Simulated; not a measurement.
# BeTe, PBE: a self-consistent calculation at fixed positions

Program: an electronic-structure code (development build), plane waves with its own PAW datasets. The cell is strained, with displaced atoms. It was generated, and needn't be a real material.

## Input

Lengths are in Å, energies in eV and positions fractional. Keys for the starting density, mixing and convergence are left out.

```yaml
crystal:
  lattice:
    - [-0.014091, 2.71427, 2.676751]
    - [2.682003, -0.022309, 2.684969]
    - [2.63948, 2.679966, 0.020213]
  atoms:
    - { symbol: Be, position: [0.978333, 0.977902, 0.087937] }
    - { symbol: Te, position: [0.247636, 0.294986, 0.236903] }
kpoints:
  mp_grid: { grid: [6, 6, 6], shift: [0.5, 0.0, 0.5] }
magnetization:
  spin_polarized: false
scf:
  occupations: { method: cold, width: 0.0815 }
  lower_state_search: "off"
hamiltonian:
  pseudopotentials: { kind: paw }
  xc: pbe
basis:
  ecutwfc: 420
```

## Result

- Free energy: -7072.8458 eV per cell, -3536.4229 eV per atom (its zero depends on the PAW datasets)
- Energy extrapolated to zero smearing: -7072.8458 eV per cell
- Valence electrons: 18
- k-points at the start of the run: 108
- Spin: not polarised

Electrons near each atom are the smooth valence density's integral over a sphere (radii in Å: Be 1.31, Te 1.40). The spheres may overlap, only waves up to 11 Å⁻¹ are summed, and the values aren't ionic charges.

| Atom | Electrons |
|---|---|
| Be 1 | 2.35 |
| Te 2 | 14.44 |

Long-wave Fourier components of the smooth valence density, as its integral over the cell times exp(-iG·r), in electrons:

| h k l | d, Å | Re | Im |
|---|---|---|---|
| 0 1 0 | 3.125 | -2.06 | -9.31 |
| 1 0 0 | 3.112 | 0.81 | -9.66 |
| 1 1 1 | 3.091 | 2.42 | 9.34 |
| 0 0 1 | 3.060 | 1.33 | -9.87 |
| 1 0 1 | 2.708 | -8.13 | -1.01 |
| 1 1 0 | 2.671 | -7.75 | 2.35 |
| 0 1 1 | 2.667 | -7.89 | 1.52 |
| 1 -1 0 | 1.921 | 5.35 | 1.63 |
| 2 1 1 | 1.906 | 5.50 | -0.95 |
| 1 2 1 | 1.897 | 4.90 | -2.48 |
| 0 1 -1 | 1.897 | 5.19 | -1.94 |
| 1 1 2 | 1.881 | 5.48 | -0.61 |
| 1 0 -1 | 1.877 | 5.49 | -0.33 |
| 2 0 1 | 1.639 | -0.66 | 4.35 |

This state isn't known to be the ground state.
